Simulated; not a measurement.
# Mn2C2O6, PBEsol +U: a self-consistent calculation at fixed positions

Program: an electronic-structure code (development build), plane waves with its own PAW datasets. The cell matches entry 1548822 of the Crystallography Open Database, at 1.006 times its volume per atom.

## Input

Lengths are in Å, energies in eV and positions fractional. Keys for the starting density, mixing and convergence are left out.

```yaml
crystal:
  lattice:
    - [4.782998, 0.0, 0.0]
    - [-2.391499, 4.142199, 0.0]
    - [0.0, -2.761462, 5.224922]
  atoms:
    - { symbol: Mn, position: [0.0, 0.0, 0.0], spin: 4.5 }
    - { symbol: Mn, position: [0.5, 0.0, 0.5], spin: -4.5 }
    - { symbol: C, position: [0.25, 0.5, 0.75] }
    - { symbol: C, position: [0.75, 0.5, 0.25] }
    - { symbol: O, position: [0.5195, 0.5, 0.75] }
    - { symbol: O, position: [0.25, 0.7695, 0.75] }
    - { symbol: O, position: [0.9805, 0.2305, 0.75] }
    - { symbol: O, position: [0.4805, 0.5, 0.25] }
    - { symbol: O, position: [0.75, 0.2305, 0.25] }
    - { symbol: O, position: [0.0195, 0.7695, 0.25] }
kpoints:
  mp_grid: { grid: [5, 5, 4], shift: [0.0, 0.0, 0.5] }
magnetization:
  spin_polarized: true
scf:
  occupations: { method: fermi_dirac, width: 0.1394 }
hamiltonian:
  pseudopotentials: { kind: paw }
  xc: pbesol
  hubbard:
    projectors: all-electron-ortho-atomic
    sites:
      - { species: Mn, l: d, u_eff: 5.12 }
      - { species: O, l: p, u_eff: 0.0 }
    v: [{ species: [Mn, O], l: [d, p], v: 0.85, r_cut: 2.637 }]
basis:
  ecutwfc: 420
```

## Result

- Free energy: -11593.9192 eV per cell, -1159.3919 eV per atom (its zero depends on the PAW datasets)
- Energy extrapolated to zero smearing: -11593.9192 eV per cell
- Valence electrons: 74
- k-points at the start of the run: 50
- Spin: collinear
- Total spin moment of the cell: about 0.0 μB

Electrons near each atom are the smooth valence density's integral over a sphere (radii in Å: Mn 1.40, C 1.06, O 0.95). The spheres may overlap, only waves up to 11 Å⁻¹ are summed, and the values aren't ionic charges. The spin moments are the program's own, from other spheres that don't overlap.

| Atom | Electrons | Spin moment, μB |
|---|---|---|
| Mn 1 | 14.01 | 4.27 |
| Mn 2 | 14.01 | -4.27 |
| C 3 | 5.93 | 0.00 |
| C 4 | 5.93 | 0.00 |
| O 5 | 5.96 | 0.00 |
| O 6 | 5.96 | 0.00 |
| O 7 | 5.96 | 0.00 |
| O 8 | 5.96 | 0.00 |
| O 9 | 5.96 | 0.00 |
| O 10 | 5.96 | 0.00 |

Long-wave Fourier components of the smooth valence density, as its integral over the cell times exp(-iG·r), in electrons:

| h k l | d, Å | Re | Im |
|---|---|---|---|
| 0 1 0 | 3.662 | 10.4 | 0.00 |
| 1 0 -1 | 3.662 | 10.4 | 0.00 |
| 1 -1 1 | 3.662 | 10.4 | 0.00 |
| 0 1 -2 | 2.847 | 30.2 | 0.00 |
| 1 0 1 | 2.847 | 30.2 | 0.00 |
| 1 -1 -1 | 2.847 | 30.2 | 0.00 |
| 0 0 2 | 2.612 | -8.80 | 0.00 |
| 1 1 -1 | 2.392 | 11.6 | 0.00 |
| 1 -2 1 | 2.392 | 11.6 | 0.00 |
| 2 -1 0 | 2.392 | 11.6 | 0.00 |
| 1 1 0 | 2.175 | 15.0 | 0.00 |
| 1 -2 0 | 2.175 | -15.0 | 0.00 |
| 2 -1 1 | 2.175 | -15.0 | 0.00 |
| 2 -1 -1 | 2.175 | 15.0 | 0.00 |

This state isn't known to be the ground state.
